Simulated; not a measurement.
# Se4Ga2Ag2, HSE06: a self-consistent calculation at fixed positions

Program: an electronic-structure code (development build), plane waves with its own PAW datasets. The cell is a known structure type with other elements put in, at an estimated volume. It was generated, and needn't be a real material.

## Input

Lengths are in Å, energies in eV and positions fractional. Keys for the starting density, mixing and convergence are left out.

```yaml
crystal:
  lattice:
    - [4.132999, 4.12425, 0.0]
    - [4.132999, -4.12425, 0.0]
    - [3.97898, 0.0, -5.01663]
  atoms:
    - { symbol: Se, position: [0.998, 0.68, 0.773] }
    - { symbol: Se, position: [0.68, 0.998, 0.273] }
    - { symbol: Ga, position: [0.6173, 0.3747, 0.989] }
    - { symbol: Ga, position: [0.3747, 0.6173, 0.489] }
    - { symbol: Se, position: [0.511, 0.275, 0.713] }
    - { symbol: Se, position: [0.275, 0.511, 0.213] }
    - { symbol: Ag, position: [0.0947, 0.9053, 0.0] }
    - { symbol: Ag, position: [0.9053, 0.0947, 0.5] }
kpoints:
  mp_grid: { grid: [2, 2, 2], shift: [0, 0, 0] }
magnetization:
  spin_polarized: false
scf:
  occupations: { method: fermi_dirac }
hamiltonian:
  pseudopotentials: { kind: paw }
  xc: hse06
basis:
  ecutwfc: 420
```

## Result

The hybrid ran on the mesh above. Its free energy and density were then corrected to a 4×4×4 mesh, by adding the change that a PBE run showed between the two meshes.

- Free energy: -44640.0719 eV per cell, -5580.0090 eV per atom (its zero depends on the PAW datasets)
- Valence electrons: 128
- k-points at the start of the run: 6
- Spin: not polarised

Electrons near each atom are the smooth valence density's integral over a sphere (radii in Å: Se 1.40, Ga 1.40, Ag 1.40). The spheres may overlap, only waves up to 11 Å⁻¹ are summed, and the values aren't ionic charges.

| Atom | Electrons |
|---|---|
| Se 1 | 15.37 |
| Se 2 | 15.37 |
| Ga 3 | 12.49 |
| Ga 4 | 12.49 |
| Se 5 | 15.32 |
| Se 6 | 15.32 |
| Ag 7 | 18.21 |
| Ag 8 | 18.21 |

Long-wave Fourier components of the smooth valence density, as the integral over the cell of the density times exp(-iG·r), in electrons:

| h k l | d, Å | Re | Im |
|---|---|---|---|
| 0 1 0 | 5.094 | 2.91 | -0.43 |
| 1 0 0 | 5.094 | 2.91 | -0.43 |
| 0 1 1 | 4.999 | -2.05 | -0.04 |
| 1 0 1 | 4.999 | 2.05 | 0.04 |
| 1 -1 0 | 4.124 | 3.83 | 0.00 |
| 1 1 0 | 3.238 | 40.5 | 43.8 |
| 1 -1 -1 | 3.186 | -43.6 | -40.8 |
| 1 -1 1 | 3.186 | 43.6 | -40.8 |
| 1 1 2 | 3.142 | 53.3 | -40.5 |
| 0 1 -1 | 2.929 | -6.37 | 12.1 |
| 1 0 -1 | 2.929 | 6.37 | -12.1 |
| 0 2 1 | 2.919 | 3.92 | 0.82 |
| 2 0 1 | 2.919 | -3.92 | -0.82 |
| 0 1 2 | 2.875 | 5.80 | 4.51 |

This state isn't known to be the ground state.
